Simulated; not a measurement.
# Sc3NIn, r2SCAN: a self-consistent calculation at fixed positions

Program: an electronic-structure code (development build), plane waves with its own PAW datasets. The cell is a crystal's, with a point defect. It was generated, and needn't be a real material.

## Input

Lengths are in Å, energies in eV and positions fractional. Keys for the starting density, mixing and convergence are left out.

```yaml
crystal:
  lattice:
    - [4.425607, 0.02138, -0.016929]
    - [0.02138, 4.475452, -0.054523]
    - [-0.016929, -0.054523, 4.436841]
  atoms:
    - { symbol: Sc, position: [0.039655, 0.010622, 0.993879] }
    - { symbol: "N", position: [0.515888, 0.476987, 0.529589] }
    - { symbol: Sc, position: [0.446092, 0.54262, 0.080744] }
    - { symbol: In, position: [0.032675, 0.555706, 0.5259] }
    - { symbol: Sc, position: [0.501651, 0.012914, 0.546389] }
kpoints:
  mp_grid: { grid: [4, 4, 4], shift: [0.5, 0.0, 0.0] }
magnetization:
  spin_polarized: false
scf:
  occupations: { method: fermi_dirac }
  lower_state_search: "off"
hamiltonian:
  pseudopotentials: { kind: paw }
  xc: r2scan
basis:
  ecutwfc: 500
```

## Result

- Free energy: -12419.5577 eV per cell, -2483.9115 eV per atom (its zero depends on the PAW datasets)
- Energy extrapolated to zero smearing: -12419.4677 eV per cell
- Valence electrons: 51
- k-points at the start of the run: 32
- Spin: not polarised

Electrons near each atom are the smooth valence density's integral over a sphere (radii in Å: Sc 1.40, N 1.02, In 1.40). The spheres may overlap, only waves up to 11 Å⁻¹ are summed, and the values aren't ionic charges.

| Atom | Electrons |
|---|---|
| Sc 1 | 9.62 |
| N 2 | 4.96 |
| Sc 3 | 9.88 |
| In 4 | 11.81 |
| Sc 5 | 9.80 |

Long-wave Fourier components of the smooth valence density, as the integral over the cell of the density times exp(-iG·r), in electrons:

| h k l | d, Å | Re | Im |
|---|---|---|---|
| 0 1 0 | 4.474 | -5.01 | 3.83 |
| 0 0 1 | 4.436 | -6.38 | 1.03 |
| 1 0 0 | 4.425 | -2.58 | -6.37 |
| 0 1 -1 | 3.189 | 4.91 | -3.94 |
| 1 1 0 | 3.161 | 3.10 | 3.41 |
| 1 0 -1 | 3.145 | 3.90 | -4.36 |
| 1 -1 0 | 3.132 | 0.82 | -0.04 |
| 1 0 1 | 3.121 | 2.22 | -0.38 |
| 0 1 1 | 3.112 | 6.13 | 2.82 |
| 1 1 -1 | 2.602 | 18.3 | -1.02 |
| 1 -1 1 | 2.573 | 19.9 | -0.26 |
| 1 1 1 | 2.547 | 16.9 | -9.63 |
| 1 -1 -1 | 2.544 | 15.7 | 7.76 |
| 0 2 0 | 2.237 | 20.1 | -6.59 |

This state isn't known to be the ground state.
